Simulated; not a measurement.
# K2SiF6N, a composed functional: a self-consistent calculation at fixed positions

Program: an electronic-structure code (development build), plane waves with its own PAW datasets. The cell is a crystal's, with a point defect. It was generated, and needn't be a real material.

## Input

Lengths are in Å, energies in eV and positions fractional. Keys for the starting density, mixing and convergence are left out.

```yaml
crystal:
  lattice:
    - [0.132257, 4.22513, 4.189028]
    - [4.111909, 0.073136, 4.248149]
    - [4.111476, 4.283818, 0.073569]
  atoms:
    - { symbol: K, position: [0.229254, 0.237672, 0.277209] }
    - { symbol: K, position: [0.746534, 0.724267, 0.771755] }
    - { symbol: Si, position: [0.028251, 0.995513, 0.967072] }
    - { symbol: F, position: [0.778933, 0.194043, 0.215623] }
    - { symbol: F, position: [0.194397, 0.799133, 0.210428] }
    - { symbol: F, position: [0.247038, 0.789561, 0.778391] }
    - { symbol: F, position: [0.83211, 0.177193, 0.807619] }
    - { symbol: F, position: [0.245683, 0.195903, 0.758087] }
    - { symbol: F, position: [0.789903, 0.78083, 0.223304] }
    - { symbol: "N", position: [0.586603, 0.410392, 0.44573] }
kpoints:
  mp_grid: { grid: [4, 4, 4], shift: [0.0, 0.5, 0.5] }
magnetization:
  spin_polarized: false
scf:
  occupations: { method: fermi_dirac }
  lower_state_search: "off"
hamiltonian:
  pseudopotentials: { kind: paw }
  xc: { exchange: r2scan, correlation: pbesol }
total_charge: 1
basis:
  ecutwfc: 500
```

## Result

- Free energy: -8993.1730 eV per cell, -899.3173 eV per atom (its zero depends on the PAW datasets)
- Energy extrapolated to zero smearing: -8993.0835 eV per cell
- Valence electrons: 68
- k-points at the start of the run: 32
- Spin: not polarised

Electrons near each atom are the smooth valence density's integral over a sphere (radii in Å: K 1.40, Si 1.40, F 0.96, N 1.02). The spheres may overlap, only waves up to 11 Å⁻¹ are summed, and the values aren't ionic charges.

| Atom | Electrons |
|---|---|
| K 1 | 7.80 |
| K 2 | 7.80 |
| Si 3 | 8.02 |
| F 4 | 6.70 |
| F 5 | 6.78 |
| F 6 | 6.87 |
| F 7 | 6.93 |
| F 8 | 6.78 |
| F 9 | 6.71 |
| N 10 | 3.90 |

Long-wave Fourier components of the smooth valence density, as its integral over the cell times exp(-iG·r), in electrons:

| h k l | d, Å | Re | Im |
|---|---|---|---|
| 1 1 1 | 4.897 | 11.6 | -1.46 |
| 0 1 0 | 4.782 | 10.0 | -1.12 |
| 0 0 1 | 4.780 | 5.71 | -0.93 |
| 1 0 0 | 4.689 | 7.65 | 0.84 |
| 1 0 1 | 4.216 | 8.12 | 0.14 |
| 1 1 0 | 4.180 | 6.00 | -2.73 |
| 0 1 1 | 4.043 | 5.04 | 4.86 |
| 2 1 1 | 2.972 | 6.39 | 1.62 |
| 1 1 2 | 2.966 | 6.07 | 2.93 |
| 0 1 -1 | 2.965 | 5.44 | 2.26 |
| 1 2 1 | 2.954 | 5.91 | 3.10 |
| 1 -1 0 | 2.873 | 5.02 | -2.62 |
| 1 0 -1 | 2.860 | 2.15 | 2.05 |
| 2 1 2 | 2.563 | -2.48 | 1.17 |

This state isn't known to be the ground state.
